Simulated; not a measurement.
# Tb2Rh4Si4, r2SCAN: a self-consistent calculation at fixed positions

Program: an electronic-structure code (development build), plane waves with its own PAW datasets. The cell matches entry 1538568 of the Crystallography Open Database, at 1.026 times its volume per atom.

## Input

Lengths are in Å, energies in eV and positions fractional. Keys for the starting density, mixing and convergence are left out.

```yaml
crystal:
  lattice:
    - [0.0, 0.0, 10.03542988]
    - [4.06460125, 0.0, 0.0]
    - [0.0, 4.06460125, 0.0]
  atoms:
    - { symbol: Tb, position: [0.0, 0.0, 0.0], spin: 6.0 }
    - { symbol: Tb, position: [0.5, 0.5, 0.5], spin: -6.0 }
    - { symbol: Rh, position: [0.25, 0.0, 0.5], spin: 1.0 }
    - { symbol: Rh, position: [0.75, 0.5, 0.0], spin: -1.0 }
    - { symbol: Rh, position: [0.25, 0.5, 0.0], spin: 1.0 }
    - { symbol: Rh, position: [0.75, 0.0, 0.5], spin: -1.0 }
    - { symbol: Si, position: [0.38, 0.0, 0.0], spin: 0.0 }
    - { symbol: Si, position: [0.88, 0.5, 0.5], spin: 0.0 }
    - { symbol: Si, position: [0.12, 0.5, 0.5], spin: 0.0 }
    - { symbol: Si, position: [0.62, 0.0, 0.0], spin: 0.0 }
kpoints:
  mp_grid: { grid: [2, 5, 5], shift: [0.5, 0.0, 0.0] }
magnetization:
  spin_polarized: true
scf:
  occupations: { method: gaussian, width: 0.0901 }
hamiltonian:
  pseudopotentials: { kind: paw }
  xc: r2scan
basis:
  ecutwfc: 500
```

## Result

- Free energy: -48142.9855 eV per cell, -4814.2985 eV per atom (its zero depends on the PAW datasets)
- Energy extrapolated to zero smearing: -48142.9757 eV per cell
- Valence electrons: 122
- k-points at the start of the run: 25 (the crystal's symmetry wasn't imposed)
- Spin: collinear
- Total spin moment of the cell: about 0.0 μB

Electrons near each atom are the smooth valence density's integral over a sphere (radii in Å: Tb 1.40, Rh 1.40, Si 1.40). The spheres may overlap, only waves up to 11 Å⁻¹ are summed, and the values aren't ionic charges. The spin moments are the program's own, from other spheres that don't overlap.

| Atom | Electrons | Spin moment, μB |
|---|---|---|
| Tb 1 | 16.69 | 6.08 |
| Tb 2 | 16.69 | -6.08 |
| Rh 3 | 16.56 | 0.01 |
| Rh 4 | 16.56 | -0.01 |
| Rh 5 | 16.56 | -0.01 |
| Rh 6 | 16.56 | 0.01 |
| Si 7 | 3.85 | 0.00 |
| Si 8 | 3.85 | 0.00 |
| Si 9 | 3.85 | 0.00 |
| Si 10 | 3.85 | 0.00 |

Long-wave Fourier components of the smooth valence density, as its integral over the cell times exp(-iG·r), in electrons:

| h k l | d, Å | Re | Im |
|---|---|---|---|
| 2 0 0 | 5.018 | -25.8 | 0.00 |
| 1 0 1 | 3.767 | 21.6 | 0.00 |
| 1 0 -1 | 3.767 | 21.6 | 0.00 |
| 1 1 0 | 3.767 | 21.6 | 0.00 |
| 1 -1 0 | 3.767 | 21.6 | 0.00 |
| 0 1 1 | 2.874 | -15.5 | 0.00 |
| 0 1 -1 | 2.874 | -15.5 | 0.00 |
| 3 0 1 | 2.583 | 21.8 | 0.00 |
| 3 0 -1 | 2.583 | 21.8 | 0.00 |
| 3 1 0 | 2.583 | 21.8 | 0.00 |
| 3 -1 0 | 2.583 | 21.8 | 0.00 |
| 4 0 0 | 2.509 | 53.2 | 0.00 |
| 2 1 1 | 2.494 | 55.3 | 0.00 |
| 2 1 -1 | 2.494 | 55.3 | 0.00 |

This state isn't known to be the ground state. An open f shell has many self-consistent states, and a run often ends in a higher one.
